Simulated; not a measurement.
# KBr, PBE0: a self-consistent calculation at fixed positions

Program: an electronic-structure code (development build), plane waves with its own PAW datasets. The cell is a known structure type with other elements put in, at an estimated volume. It was generated, and needn't be a real material.

## Input

Lengths are in Å, energies in eV and positions fractional. Keys for the starting density, mixing and convergence are left out.

```yaml
crystal:
  lattice:
    - [0.0, 3.327652, 3.327652]
    - [3.327652, 0.0, 3.327652]
    - [3.327652, 3.327652, 0.0]
  atoms:
    - { symbol: K, position: [0.0, 0.0, 0.0] }
    - { symbol: Br, position: [0.5, 0.5, 0.5] }
kpoints:
  mp_grid: { grid: [3, 3, 3], shift: [0, 0, 0] }
magnetization:
  spin_polarized: false
scf:
  occupations: { method: fermi_dirac }
hamiltonian:
  pseudopotentials: { kind: paw }
  xc: pbe0
basis:
  ecutwfc: 420
```

## Result

The hybrid ran on the mesh above. Its free energy and density were then corrected to a 5×5×5 mesh, by adding the change that a PBE run showed between the two meshes.

- Free energy: -4327.5516 eV per cell, -2163.7758 eV per atom (its zero depends on the PAW datasets)
- Valence electrons: 16
- k-points at the start of the run: 4
- Spin: not polarised

Electrons near each atom are the smooth valence density's integral over a sphere (radii in Å: K 1.40, Br 1.40). The spheres may overlap, only waves up to 11 Å⁻¹ are summed, and the values aren't ionic charges.

| Atom | Electrons |
|---|---|
| K 1 | 7.82 |
| Br 2 | 6.12 |

Long-wave Fourier components of the smooth valence density, as its integral over the cell times exp(-iG·r), in electrons:

| h k l | d, Å | Re | Im |
|---|---|---|---|
| 0 0 1 | 3.842 | 1.86 | 0.00 |
| 0 1 0 | 3.842 | 1.86 | 0.00 |
| 1 0 0 | 3.842 | 1.86 | 0.00 |
| 1 1 1 | 3.842 | 1.86 | 0.00 |
| 0 1 1 | 3.328 | 8.99 | 0.00 |
| 1 0 1 | 3.328 | 8.99 | 0.00 |
| 1 1 0 | 3.328 | 8.99 | 0.00 |
| 1 2 1 | 2.353 | 5.36 | 0.00 |
| 2 1 1 | 2.353 | 5.36 | 0.00 |
| 0 1 -1 | 2.353 | 5.36 | 0.00 |
| 1 0 -1 | 2.353 | 5.36 | 0.00 |
| 1 1 2 | 2.353 | 5.36 | 0.00 |
| 1 -1 0 | 2.353 | 5.36 | 0.00 |
| 0 1 2 | 2.007 | 2.25 | 0.00 |

This state isn't known to be the ground state.
